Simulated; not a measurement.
# YGe2Fe2, PBE: a self-consistent calculation at fixed positions

Program: an electronic-structure code (development build), plane waves with its own PAW datasets. The cell is a known structure type with other elements put in, at an estimated volume. It was generated, and needn't be a real material.

## Input

Lengths are in Å, energies in eV and positions fractional. Keys for the starting density, mixing and convergence are left out.

```yaml
crystal:
  lattice:
    - [0.0, 4.00733146, 0.0]
    - [4.00733146, 0.0, 0.0]
    - [2.00366573, 2.00366573, -4.98450292]
  atoms:
    - { symbol: "Y", position: [0.0, 0.0, 0.0] }
    - { symbol: Ge, position: [0.378, 0.378, 0.244] }
    - { symbol: Ge, position: [0.622, 0.622, 0.756] }
    - { symbol: Fe, position: [0.75, 0.25, 0.5] }
    - { symbol: Fe, position: [0.25, 0.75, 0.5] }
kpoints:
  mp_grid: { grid: [5, 5, 4], shift: [0.5, 0.5, 0.0] }
magnetization:
  spin_polarized: false
scf:
  occupations: { method: methfessel_paxton, width: 0.0448 }
hamiltonian:
  pseudopotentials: { kind: paw }
  xc: pbe
basis:
  ecutwfc: 420
```

## Result

- Free energy: -21401.7540 eV per cell, -4280.3508 eV per atom (its zero depends on the PAW datasets)
- Energy extrapolated to zero smearing: -21401.7540 eV per cell
- Valence electrons: 71
- k-points at the start of the run: 33
- Spin: not polarised

Electrons near each atom are the smooth valence density's integral over a sphere (radii in Å: Y 1.40, Ge 1.40, Fe 1.40). The spheres may overlap, only waves up to 11 Å⁻¹ are summed, and the values aren't ionic charges.

| Atom | Electrons |
|---|---|
| Y 1 | 8.92 |
| Ge 2 | 13.40 |
| Ge 3 | 13.40 |
| Fe 4 | 15.87 |
| Fe 5 | 15.87 |

Long-wave Fourier components of the smooth valence density, as its integral over the cell times exp(-iG·r), in electrons:

| h k l | d, Å | Re | Im |
|---|---|---|---|
| 0 0 1 | 4.984 | -19.2 | 0.00 |
| 0 1 0 | 3.718 | -9.03 | 0.00 |
| 0 1 1 | 3.718 | -9.03 | 0.00 |
| 1 0 0 | 3.718 | -9.03 | 0.00 |
| 1 0 1 | 3.718 | -9.03 | 0.00 |
| 1 1 1 | 2.834 | 1.43 | 0.00 |
| 1 -1 0 | 2.834 | 1.43 | 0.00 |
| 0 1 2 | 2.558 | 15.9 | 0.00 |
| 0 1 -1 | 2.558 | 15.9 | 0.00 |
| 1 0 2 | 2.558 | 15.9 | 0.00 |
| 1 0 -1 | 2.558 | 15.9 | 0.00 |
| 0 0 2 | 2.492 | 7.00 | 0.00 |
| 1 1 0 | 2.463 | 24.7 | 0.00 |
| 1 1 2 | 2.463 | 24.7 | 0.00 |

This state isn't known to be the ground state.
